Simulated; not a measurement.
# S2BaB2, Hartree-Fock: a self-consistent calculation at fixed positions

Program: an electronic-structure code (development build), plane waves with its own PAW datasets. The cell is a known structure type with other elements put in, then strained and with its atoms displaced. It was generated, and needn't be a real material.

## Input

Lengths are in Å, energies in eV and positions fractional. Keys for the starting density, mixing and convergence are left out.

```yaml
crystal:
  lattice:
    - [-0.017184, 4.231377, 0.009304]
    - [4.127005, -0.017184, -0.039772]
    - [2.112054, 2.093728, -6.008483]
  atoms:
    - { symbol: S, position: [0.757527, 0.249358, 0.495309] }
    - { symbol: S, position: [0.243523, 0.74334, 0.500857] }
    - { symbol: Ba, position: [0.013588, 0.999423, 0.000488] }
    - { symbol: B, position: [0.324539, 0.312934, 0.364383] }
    - { symbol: B, position: [0.681676, 0.686145, 0.636232] }
kpoints:
  mp_grid: { grid: [3, 3, 2], shift: [0, 0, 0] }
magnetization:
  spin_polarized: false
scf:
  occupations: { method: fermi_dirac, width: 0.0162 }
hamiltonian:
  pseudopotentials: { kind: paw }
  xc: hf
basis:
  ecutwfc: 420
```

## Result

The hybrid ran on the mesh above. Its free energy and density were then corrected to a 5×5×3 mesh, by adding the change that a PBE run showed between the two meshes.

- Free energy: -7957.6324 eV per cell, -1591.5265 eV per atom (its zero depends on the PAW datasets)
- Valence electrons: 28
- k-points at the start of the run: 10
- Spin: not polarised

Electrons near each atom are the smooth valence density's integral over a sphere (radii in Å: S 1.32, Ba 1.40, B 1.15). The spheres may overlap, only waves up to 11 Å⁻¹ are summed, and the values aren't ionic charges.

| Atom | Electrons |
|---|---|
| S 1 | 5.55 |
| S 2 | 5.55 |
| Ba 3 | 7.21 |
| B 4 | 2.31 |
| B 5 | 2.30 |

Long-wave Fourier components of the smooth valence density, as its integral over the cell times exp(-iG·r), in electrons:

| h k l | d, Å | Re | Im |
|---|---|---|---|
| 0 0 1 | 5.992 | -5.78 | -0.14 |
| 1 0 0 | 3.995 | 3.47 | -0.42 |
| 1 0 1 | 3.985 | 3.07 | -0.43 |
| 0 1 1 | 3.925 | 3.08 | -0.01 |
| 0 1 0 | 3.879 | 3.03 | -0.01 |
| 0 0 2 | 2.996 | 7.53 | 0.10 |
| 1 -1 0 | 2.966 | 0.60 | -0.21 |
| 1 1 1 | 2.942 | 0.60 | -0.50 |
| 1 0 -1 | 2.911 | 5.07 | -0.28 |
| 1 0 2 | 2.899 | 5.37 | -0.32 |
| 0 1 2 | 2.898 | 5.49 | 0.01 |
| 0 1 -1 | 2.843 | 5.28 | 0.04 |
| 1 -1 -1 | 2.676 | 6.12 | -0.37 |
| 1 1 2 | 2.652 | 5.89 | 0.00 |

This state isn't known to be the ground state.
